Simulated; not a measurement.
# DyCl2, PBE: a self-consistent calculation at fixed positions

Program: an electronic-structure code (development build), plane waves with its own PAW datasets. The cell is a known structure type with other elements put in, at an estimated volume. It was generated, and needn't be a real material.

## Input

Lengths are in Å, energies in eV and positions fractional. Keys for the starting density, mixing and convergence are left out.

```yaml
crystal:
  lattice:
    - [0.0, 3.30708772, 3.30708772]
    - [3.30708772, 0.0, 3.30708772]
    - [3.30708772, 3.30708772, 0.0]
  atoms:
    - { symbol: Dy, position: [0.0, 0.0, 0.0], spin: 4.0 }
    - { symbol: Cl, position: [0.25, 0.25, 0.25] }
    - { symbol: Cl, position: [0.75, 0.75, 0.75] }
kpoints:
  mp_grid: { grid: [5, 5, 5], shift: [0.0, 0.0, 0.0] }
magnetization:
  spin_polarized: true
scf:
  occupations: { method: fermi_dirac, width: 0.0266 }
hamiltonian:
  pseudopotentials: { kind: paw }
  xc: pbe
basis:
  ecutwfc: 420
```

## Result

- Free energy: -12770.7119 eV per cell, -4256.9040 eV per atom (its zero depends on the PAW datasets)
- Energy extrapolated to zero smearing: -12770.7067 eV per cell
- Valence electrons: 34
- k-points at the start of the run: 63 (the crystal's symmetry wasn't imposed)
- Spin: collinear
- Total spin moment of the cell: about 4.1 μB

Electrons near each atom are the smooth valence density's integral over a sphere (radii in Å: Dy 1.40, Cl 1.28). The spheres may overlap, only waves up to 11 Å⁻¹ are summed, and the values aren't ionic charges. The spin moments are the program's own, from other spheres that don't overlap.

| Atom | Electrons | Spin moment, μB |
|---|---|---|
| Dy 1 | 17.89 | 4.11 |
| Cl 2 | 6.31 | -0.01 |
| Cl 3 | 6.31 | -0.01 |

Long-wave Fourier components of the smooth valence density, as the integral over the cell of the density times exp(-iG·r), in electrons:

| h k l | d, Å | Re | Im |
|---|---|---|---|
| 0 1 0 | 3.819 | 14.7 | 0.00 |
| 1 0 0 | 3.819 | 14.7 | 0.00 |
| 1 1 1 | 3.819 | 14.7 | 0.00 |
| 0 0 1 | 3.819 | 14.7 | 0.00 |
| 0 1 1 | 3.307 | 5.54 | 0.00 |
| 1 0 1 | 3.307 | 5.54 | 0.00 |
| 1 1 0 | 3.307 | 5.54 | 0.00 |
| 0 1 -1 | 2.338 | 14.9 | 0.00 |
| 1 0 -1 | 2.338 | 14.9 | 0.00 |
| 1 1 2 | 2.338 | 14.9 | 0.00 |
| 1 2 1 | 2.338 | 14.9 | 0.00 |
| 1 -1 0 | 2.338 | 14.9 | 0.00 |
| 2 1 1 | 2.338 | 14.9 | 0.00 |
| 1 2 2 | 1.994 | 8.74 | 0.00 |

This state isn't known to be the ground state. An open f shell has many self-consistent states, and a run often ends in a higher one.
